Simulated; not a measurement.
# Ga2Rh6Y6, r2SCAN: a self-consistent calculation at fixed positions

Program: an electronic-structure code (development build), plane waves with its own PAW datasets. The cell is a known structure type with other elements put in, at an estimated volume. It was generated, and needn't be a real material.

## Input

Lengths are in Å, energies in eV and positions fractional. Keys for the starting density, mixing and convergence are left out.

```yaml
crystal:
  lattice:
    - [4.147424, 0.0, 0.0]
    - [2.073712, -5.115966, 0.0]
    - [0.0, 0.0, -13.166909]
  atoms:
    - { symbol: Ga, position: [0.0, 0.0, 0.0] }
    - { symbol: Ga, position: [0.0, 0.0, 0.5] }
    - { symbol: Rh, position: [0.6912, 0.6176, 0.75] }
    - { symbol: Rh, position: [0.3088, 0.3824, 0.25] }
    - { symbol: "Y", position: [0.0017, 0.9966, 0.75] }
    - { symbol: "Y", position: [0.9983, 0.0034, 0.25] }
    - { symbol: Rh, position: [0.5714, 0.8572, 0.9114] }
    - { symbol: Rh, position: [0.4286, 0.1428, 0.4114] }
    - { symbol: Rh, position: [0.4286, 0.1428, 0.0886] }
    - { symbol: Rh, position: [0.5714, 0.8572, 0.5886] }
    - { symbol: "Y", position: [0.289, 0.422, 0.8959] }
    - { symbol: "Y", position: [0.711, 0.578, 0.3959] }
    - { symbol: "Y", position: [0.711, 0.578, 0.1041] }
    - { symbol: "Y", position: [0.289, 0.422, 0.6041] }
kpoints:
  mp_grid: { grid: [5, 4, 2], shift: [0.5, 0.0, 0.0] }
magnetization:
  spin_polarized: false
scf:
  occupations: { method: fermi_dirac }
  lower_state_search: "off"
hamiltonian:
  pseudopotentials: { kind: paw }
  xc: r2scan
basis:
  ecutwfc: 500
```

## Result

- Free energy: -69241.9310 eV per cell, -4945.8522 eV per atom (its zero depends on the PAW datasets)
- Energy extrapolated to zero smearing: -69241.7779 eV per cell
- Valence electrons: 194
- k-points at the start of the run: 22
- Spin: not polarised

Electrons near each atom are the smooth valence density's integral over a sphere (radii in Å: Ga 1.40, Rh 1.40, Y 1.40). The spheres may overlap, only waves up to 11 Å⁻¹ are summed, and the values aren't ionic charges.

| Atom | Electrons |
|---|---|
| Ga 1 | 12.40 |
| Ga 2 | 12.40 |
| Rh 3 | 16.55 |
| Rh 4 | 16.55 |
| Y 5 | 8.92 |
| Y 6 | 8.92 |
| Rh 7 | 16.57 |
| Rh 8 | 16.57 |
| Rh 9 | 16.57 |
| Rh 10 | 16.57 |
| Y 11 | 8.90 |
| Y 12 | 8.90 |
| Y 13 | 8.90 |
| Y 14 | 8.90 |

Long-wave Fourier components of the smooth valence density, as its integral over the cell times exp(-iG·r), in electrons:

| h k l | d, Å | Re | Im |
|---|---|---|---|
| 0 0 2 | 6.583 | 11.4 | 0.00 |
| 0 1 0 | 5.116 | 24.8 | 0.00 |
| 0 1 1 | 4.769 | -33.7 | 0.00 |
| 0 1 -1 | 4.769 | 33.7 | 0.00 |
| 0 1 2 | 4.040 | 34.6 | 0.00 |
| 0 1 -2 | 4.040 | 34.6 | 0.00 |
| 1 0 0 | 3.844 | -27.9 | 0.00 |
| 1 1 0 | 3.844 | -27.9 | 0.00 |
| 1 0 1 | 3.690 | -19.4 | 0.00 |
| 1 0 -1 | 3.690 | 19.4 | 0.00 |
| 1 1 1 | 3.690 | 19.4 | 0.00 |
| 1 1 -1 | 3.690 | -19.4 | 0.00 |
| 0 1 3 | 3.331 | -10.2 | 0.00 |
| 0 1 -3 | 3.331 | 10.2 | 0.00 |

This state isn't known to be the ground state.
